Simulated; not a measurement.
# Mn2S2, BLYP: a self-consistent calculation at fixed positions

Program: an electronic-structure code (development build), plane waves with its own PAW datasets. The cell is a known structure type with other elements put in, then strained and with its atoms displaced. It was generated, and needn't be a real material.

## Input

Lengths are in Å, energies in eV and positions fractional. Keys for the starting density, mixing and convergence are left out.

```yaml
crystal:
  lattice:
    - [1.901648, 3.35767, -0.096096]
    - [-1.954963, 3.388451, -0.069937]
    - [-0.042667, -0.156353, 6.218235]
  atoms:
    - { symbol: Mn, position: [0.342035, 0.336924, 0.986771] }
    - { symbol: Mn, position: [0.669227, 0.649904, 0.491938] }
    - { symbol: S, position: [0.324876, 0.33903, 0.385188] }
    - { symbol: S, position: [0.661379, 0.675616, 0.888411] }
kpoints:
  mp_grid: { grid: [5, 5, 3], shift: [0.0, 0.5, 0.5] }
magnetization:
  spin_polarized: false
scf:
  occupations: { method: fermi_dirac }
  lower_state_search: "off"
hamiltonian:
  pseudopotentials: { kind: paw }
  xc: blyp
basis:
  ecutwfc: 420
```

## Result

- Free energy: -9625.6933 eV per cell, -2406.4233 eV per atom (its zero depends on the PAW datasets)
- Energy extrapolated to zero smearing: -9625.5824 eV per cell
- Valence electrons: 42
- k-points at the start of the run: 38
- Spin: not polarised

Electrons near each atom are the smooth valence density's integral over a sphere (radii in Å: Mn 1.40, S 1.32). The spheres may overlap, only waves up to 11 Å⁻¹ are summed, and the values aren't ionic charges.

| Atom | Electrons |
|---|---|
| Mn 1 | 14.44 |
| Mn 2 | 14.43 |
| S 3 | 5.44 |
| S 4 | 5.46 |

Long-wave Fourier components of the smooth valence density, as its integral over the cell times exp(-iG·r), in electrons:

| h k l | d, Å | Re | Im |
|---|---|---|---|
| 0 0 1 | 6.212 | 0.03 | 0.36 |
| 0 1 0 | 3.371 | -15.3 | -0.37 |
| 1 1 0 | 3.370 | -12.7 | -0.05 |
| 1 0 0 | 3.323 | -14.3 | 0.27 |
| 0 0 2 | 3.106 | 21.8 | 8.34 |
| 1 1 -1 | 3.026 | -1.88 | 15.5 |
| 0 1 -1 | 2.978 | 2.67 | -13.8 |
| 1 0 -1 | 2.976 | 1.00 | -13.9 |
| 0 1 1 | 2.947 | -0.88 | -13.7 |
| 1 1 1 | 2.902 | 1.40 | 15.0 |
| 1 0 1 | 2.886 | -2.39 | -14.4 |
| 1 1 -2 | 2.343 | -7.13 | 2.31 |
| 1 0 -2 | 2.312 | -9.58 | 2.96 |
| 0 1 -2 | 2.299 | -10.1 | 2.30 |

This state isn't known to be the ground state.
